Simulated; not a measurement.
# NaInF3, r2SCAN: a self-consistent calculation at fixed positions

Program: an electronic-structure code (development build), plane waves with its own PAW datasets. The cell is a known structure type with other elements put in, at an estimated volume. It was generated, and needn't be a real material.

## Input

Lengths are in Å, energies in eV and positions fractional. Keys for the starting density, mixing and convergence are left out.

```yaml
crystal:
  lattice:
    - [4.052263, 0.0, 0.0]
    - [0.0, 4.052263, 0.0]
    - [0.0, 0.0, 4.052263]
  atoms:
    - { symbol: Na, position: [0.0, 0.0, 0.0] }
    - { symbol: In, position: [0.5, 0.5, 0.5] }
    - { symbol: F, position: [0.0, 0.5, 0.5] }
    - { symbol: F, position: [0.5, 0.0, 0.5] }
    - { symbol: F, position: [0.5, 0.5, 0.0] }
kpoints:
  mp_grid: { grid: [5, 5, 5], shift: [0.0, 0.0, 0.0] }
magnetization:
  spin_polarized: false
scf:
  occupations: { method: fermi_dirac }
  lower_state_search: "off"
hamiltonian:
  pseudopotentials: { kind: paw }
  xc: r2scan
basis:
  ecutwfc: 500
```

## Result

- Free energy: -9531.5764 eV per cell, -1906.3153 eV per atom (its zero depends on the PAW datasets)
- Energy extrapolated to zero smearing: -9531.5616 eV per cell
- Valence electrons: 43
- k-points at the start of the run: 10
- Spin: not polarised

Electrons near each atom are the smooth valence density's integral over a sphere (radii in Å: Na 1.40, In 1.40, F 0.96). The spheres may overlap, only waves up to 11 Å⁻¹ are summed, and the values aren't ionic charges.

| Atom | Electrons |
|---|---|
| Na 1 | 8.18 |
| In 2 | 12.08 |
| F 3 | 6.81 |
| F 4 | 6.81 |
| F 5 | 6.81 |

Long-wave Fourier components of the smooth valence density, as its integral over the cell times exp(-iG·r), in electrons:

| h k l | d, Å | Re | Im |
|---|---|---|---|
| 0 0 1 | 4.052 | -8.07 | 0.00 |
| 0 1 0 | 4.052 | -8.07 | 0.00 |
| 1 0 0 | 4.052 | -8.07 | 0.00 |
| 0 1 1 | 2.865 | 8.39 | 0.00 |
| 0 1 -1 | 2.865 | 8.39 | 0.00 |
| 1 0 1 | 2.865 | 8.39 | 0.00 |
| 1 0 -1 | 2.865 | 8.39 | 0.00 |
| 1 1 0 | 2.865 | 8.39 | 0.00 |
| 1 -1 0 | 2.865 | 8.39 | 0.00 |
| 1 1 1 | 2.340 | 13.9 | 0.00 |
| 1 1 -1 | 2.340 | 13.9 | 0.00 |
| 1 -1 1 | 2.340 | 13.9 | 0.00 |
| 1 -1 -1 | 2.340 | 13.9 | 0.00 |
| 0 0 2 | 2.026 | 22.6 | 0.00 |

This state isn't known to be the ground state.
